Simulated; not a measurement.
# FePbF5, a composed functional: a self-consistent calculation at fixed positions

Program: an electronic-structure code (development build), plane waves with its own PAW datasets. The cell is a known structure type with other elements put in, then strained and with its atoms displaced. It was generated, and needn't be a real material.

## Input

Lengths are in Å, energies in eV and positions fractional. Keys for the starting density, mixing and convergence are left out.

```yaml
crystal:
  lattice:
    - [-0.018112, -0.034703, 3.79388]
    - [3.945619, -3.300388, 1.908284]
    - [3.931744, 3.262079, -1.946107]
  atoms:
    - { symbol: Fe, position: [0.001344, 0.996997, 0.992174] }
    - { symbol: Pb, position: [0.010101, 0.504483, 0.490884] }
    - { symbol: F, position: [0.026027, 0.756111, 0.738797] }
    - { symbol: F, position: [0.994299, 0.259754, 0.289346] }
    - { symbol: F, position: [0.520036, 0.491472, 0.505886] }
    - { symbol: F, position: [0.728041, 0.80912, 0.2113] }
    - { symbol: F, position: [0.276336, 0.198328, 0.788396] }
kpoints:
  mp_grid: { grid: [6, 4, 4], shift: [0.0, 0.5, 0.0] }
magnetization:
  spin_polarized: false
scf:
  occupations: { method: fermi_dirac }
  lower_state_search: "off"
hamiltonian:
  pseudopotentials: { kind: paw }
  xc: { exchange: r2scan, correlation: pbe }
total_charge: -1
basis:
  ecutwfc: 500
```

## Result

- Free energy: -20437.4162 eV per cell, -2919.6309 eV per atom (its zero depends on the PAW datasets)
- Energy extrapolated to zero smearing: -20437.3681 eV per cell
- Valence electrons: 66
- k-points at the start of the run: 48
- Spin: not polarised

Electrons near each atom are the smooth valence density's integral over a sphere (radii in Å: Fe 1.40, Pb 1.40, F 0.96). The spheres may overlap, only waves up to 11 Å⁻¹ are summed, and the values aren't ionic charges.

| Atom | Electrons |
|---|---|
| Fe 1 | 15.40 |
| Pb 2 | 13.75 |
| F 3 | 6.87 |
| F 4 | 6.96 |
| F 5 | 7.00 |
| F 6 | 6.86 |
| F 7 | 6.83 |

Long-wave Fourier components of the smooth valence density, as its integral over the cell times exp(-iG·r), in electrons:

| h k l | d, Å | Re | Im |
|---|---|---|---|
| 0 1 0 | 5.050 | 1.14 | 0.15 |
| 0 0 1 | 5.001 | -2.07 | 0.54 |
| 0 1 1 | 3.938 | 28.5 | 2.61 |
| 1 0 -1 | 3.431 | -4.92 | -0.14 |
| 1 1 0 | 3.405 | -0.67 | 0.81 |
| 1 1 -1 | 3.306 | 20.8 | -1.56 |
| 0 1 -1 | 3.263 | 27.5 | 0.12 |
| 1 0 0 | 3.254 | 24.0 | -0.62 |
| 1 0 -2 | 2.537 | -0.65 | -2.93 |
| 1 2 0 | 2.528 | -3.25 | 1.57 |
| 0 2 0 | 2.525 | 3.96 | 1.90 |
| 1 -1 -1 | 2.525 | -0.37 | -1.40 |
| 0 0 2 | 2.501 | 3.34 | 2.99 |
| 1 1 1 | 2.492 | 1.48 | 2.91 |

This state isn't known to be the ground state.
